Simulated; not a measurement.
# Cu4Ir4Rh2Ca2N2, a composed functional: a self-consistent calculation at fixed positions

Program: an electronic-structure code (development build), plane waves with its own PAW datasets. The cell is a stack of two films. It was generated, and needn't be a real material.

## Input

Lengths are in Å, energies in eV and positions fractional. Keys for the starting density, mixing and convergence are left out.

```yaml
crystal:
  lattice:
    - [3.406365, -0.147897, -0.085793]
    - [0.152302, -3.556824, 0.018966]
    - [-0.376198, -0.080759, 15.163813]
  atoms:
    - { symbol: Cu, position: [0.324245, 0.478827, 0.069684] }
    - { symbol: Cu, position: [0.367379, 0.477186, 0.341538] }
    - { symbol: Cu, position: [0.326213, 0.958233, 0.203286] }
    - { symbol: Cu, position: [0.377747, 0.952567, 0.472407] }
    - { symbol: Ir, position: [0.820841, 0.950998, 0.074952] }
    - { symbol: Ir, position: [0.819306, 0.950572, 0.338824] }
    - { symbol: Ir, position: [0.85177, 0.469062, 0.199193] }
    - { symbol: Ir, position: [0.848184, 0.445587, 0.47167] }
    - { symbol: Rh, position: [0.155955, 0.454103, 0.68096] }
    - { symbol: Rh, position: [0.66771, 0.857032, 0.59906] }
    - { symbol: Ca, position: [0.165694, 0.38099, 0.916372] }
    - { symbol: Ca, position: [0.684932, 0.901424, 0.787036] }
    - { symbol: "N", position: [0.189109, 0.367408, 0.792291] }
    - { symbol: "N", position: [0.62505, 0.890787, 0.927443] }
kpoints:
  mp_grid: { grid: [5, 5, 2], shift: [0.0, 0.5, 0.0] }
magnetization:
  spin_polarized: false
scf:
  occupations: { method: fermi_dirac }
  lower_state_search: "off"
hamiltonian:
  pseudopotentials: { kind: paw }
  xc:
    exchange: { pbe: { weight: 1.0, kappa: 1.23, mu: 0.1048 } }
    correlation: pbesol
basis:
  ecutwfc: 420
```

## Result

- Free energy: -90384.6030 eV per cell, -6456.0431 eV per atom (its zero depends on the PAW datasets)
- Energy extrapolated to zero smearing: -90384.3508 eV per cell
- Valence electrons: 208
- k-points at the start of the run: 26
- Spin: not polarised

Electrons near each atom are the smooth valence density's integral over a sphere (radii in Å: Cu 1.40, Ir 1.40, Rh 1.40, Ca 1.40, N 1.02). The spheres may overlap, only waves up to 11 Å⁻¹ are summed, and the values aren't ionic charges.

| Atom | Electrons |
|---|---|
| Cu 1 | 19.24 |
| Cu 2 | 19.35 |
| Cu 3 | 19.36 |
| Cu 4 | 19.59 |
| Ir 5 | 16.20 |
| Ir 6 | 16.25 |
| Ir 7 | 16.30 |
| Ir 8 | 16.19 |
| Rh 9 | 16.87 |
| Rh 10 | 16.52 |
| Ca 11 | 9.30 |
| Ca 12 | 9.02 |
| N 13 | 5.23 |
| N 14 | 4.68 |

Long-wave Fourier components of the smooth valence density, as its integral over the cell times exp(-iG·r), in electrons:

| h k l | d, Å | Re | Im |
|---|---|---|---|
| 0 0 1 | 15.149 | -15.5 | -39.2 |
| 0 0 2 | 7.574 | 0.78 | -12.6 |
| 0 0 3 | 5.050 | -3.56 | -17.9 |
| 0 0 4 | 3.787 | -4.21 | 1.41 |
| 0 1 0 | 3.547 | -4.24 | 10.2 |
| 0 1 1 | 3.464 | -5.59 | -10.9 |
| 0 1 -1 | 3.443 | -8.52 | -3.84 |
| 1 0 0 | 3.394 | -12.7 | -11.3 |
| 1 0 -1 | 3.348 | 12.9 | -16.9 |
| 1 0 1 | 3.276 | 2.57 | 0.42 |
| 0 1 2 | 3.229 | 13.1 | 1.92 |
| 0 1 -2 | 3.195 | -3.43 | 3.43 |
| 1 0 -2 | 3.157 | -9.02 | 10.2 |
| 1 0 2 | 3.040 | -6.95 | 1.31 |

This state isn't known to be the ground state.
